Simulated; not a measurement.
# Dy2P2F8, PBE +U: a self-consistent calculation at fixed positions

Program: an electronic-structure code (development build), plane waves with its own PAW datasets. The cell is a known structure type with other elements put in, then strained and with its atoms displaced. It was generated, and needn't be a real material.

## Input

Lengths are in Å, energies in eV and positions fractional. Keys for the starting density, mixing and convergence are left out.

```yaml
crystal:
  lattice:
    - [-3.786335, 3.815584, 3.10563]
    - [3.70531, -3.845892, 3.047632]
    - [3.598617, 3.658174, -3.140288]
  atoms:
    - { symbol: Dy, position: [0.880138, 0.140446, 0.749811], spin: 5.0 }
    - { symbol: Dy, position: [0.135579, 0.855795, 0.274746], spin: 5.0 }
    - { symbol: P, position: [0.624322, 0.358355, 0.273193] }
    - { symbol: P, position: [0.401228, 0.650296, 0.755148] }
    - { symbol: F, position: [0.250839, 0.194791, 0.042516] }
    - { symbol: F, position: [0.206674, 0.658985, 0.915755] }
    - { symbol: F, position: [0.653441, 0.215124, 0.414036] }
    - { symbol: F, position: [0.216368, 0.297518, 0.587818] }
    - { symbol: F, position: [0.71181, 0.784546, 0.91071] }
    - { symbol: F, position: [0.794184, 0.696985, 0.446538] }
    - { symbol: F, position: [0.325899, 0.768592, 0.579061] }
    - { symbol: F, position: [0.814978, 0.370354, 0.07287] }
kpoints:
  mp_grid: { grid: [4, 4, 4], shift: [0.0, 0.5, 0.0] }
magnetization:
  spin_polarized: true
scf:
  occupations: { method: fermi_dirac }
hamiltonian:
  pseudopotentials: { kind: paw }
  xc: pbe
  hubbard:
    sites: [{ species: Dy, l: f, u_eff: 7.29 }]
    projectors: all-electron-ortho-atomic
basis:
  ecutwfc: 420
```

## Result

- Free energy: -29181.0063 eV per cell, -2431.7505 eV per atom (its zero depends on the PAW datasets)
- Energy extrapolated to zero smearing: -29180.9488 eV per cell
- Valence electrons: 106
- k-points at the start of the run: 32
- Spin: collinear
- Total spin moment of the cell: about 9.7 μB

Electrons near each atom are the smooth valence density's integral over a sphere (radii in Å: Dy 1.40, P 1.39, F 0.96). The spheres may overlap, only waves up to 11 Å⁻¹ are summed, and the values aren't ionic charges. The spin moments are the program's own, from other spheres that don't overlap.

| Atom | Electrons | Spin moment, μB |
|---|---|---|
| Dy 1 | 18.10 | 3.96 |
| Dy 2 | 18.09 | 3.94 |
| P 3 | 8.38 | 0.07 |
| P 4 | 8.99 | 0.05 |
| F 5 | 6.75 | 0.04 |
| F 6 | 6.80 | 0.02 |
| F 7 | 7.00 | 0.05 |
| F 8 | 6.83 | 0.02 |
| F 9 | 6.90 | 0.04 |
| F 10 | 6.86 | 0.04 |
| F 11 | 6.91 | 0.03 |
| F 12 | 6.79 | 0.04 |

Long-wave Fourier components of the smooth valence density, as its integral over the cell times exp(-iG·r), in electrons:

| h k l | d, Å | Re | Im |
|---|---|---|---|
| 1 -1 0 | 5.356 | -5.88 | -0.16 |
| 0 0 1 | 5.090 | -2.37 | 3.25 |
| 0 1 -1 | 4.772 | -12.7 | -2.77 |
| 1 0 -1 | 4.765 | 11.8 | -0.03 |
| 1 0 0 | 4.723 | 16.8 | -1.86 |
| 0 1 0 | 4.643 | 10.3 | 1.14 |
| 1 -1 1 | 3.733 | -41.2 | 7.53 |
| 1 -1 -1 | 3.647 | 42.3 | -0.90 |
| 1 1 -1 | 3.076 | -5.90 | -2.53 |
| 2 -1 0 | 2.975 | -7.72 | 0.87 |
| 1 -2 1 | 2.969 | 2.31 | 2.84 |
| 2 -1 -1 | 2.963 | 3.92 | -1.50 |
| 1 -2 0 | 2.915 | -9.18 | 3.05 |
| 0 1 -2 | 2.903 | -0.58 | -3.22 |

This state isn't known to be the ground state. An open f shell has many self-consistent states, and a run often ends in a higher one.
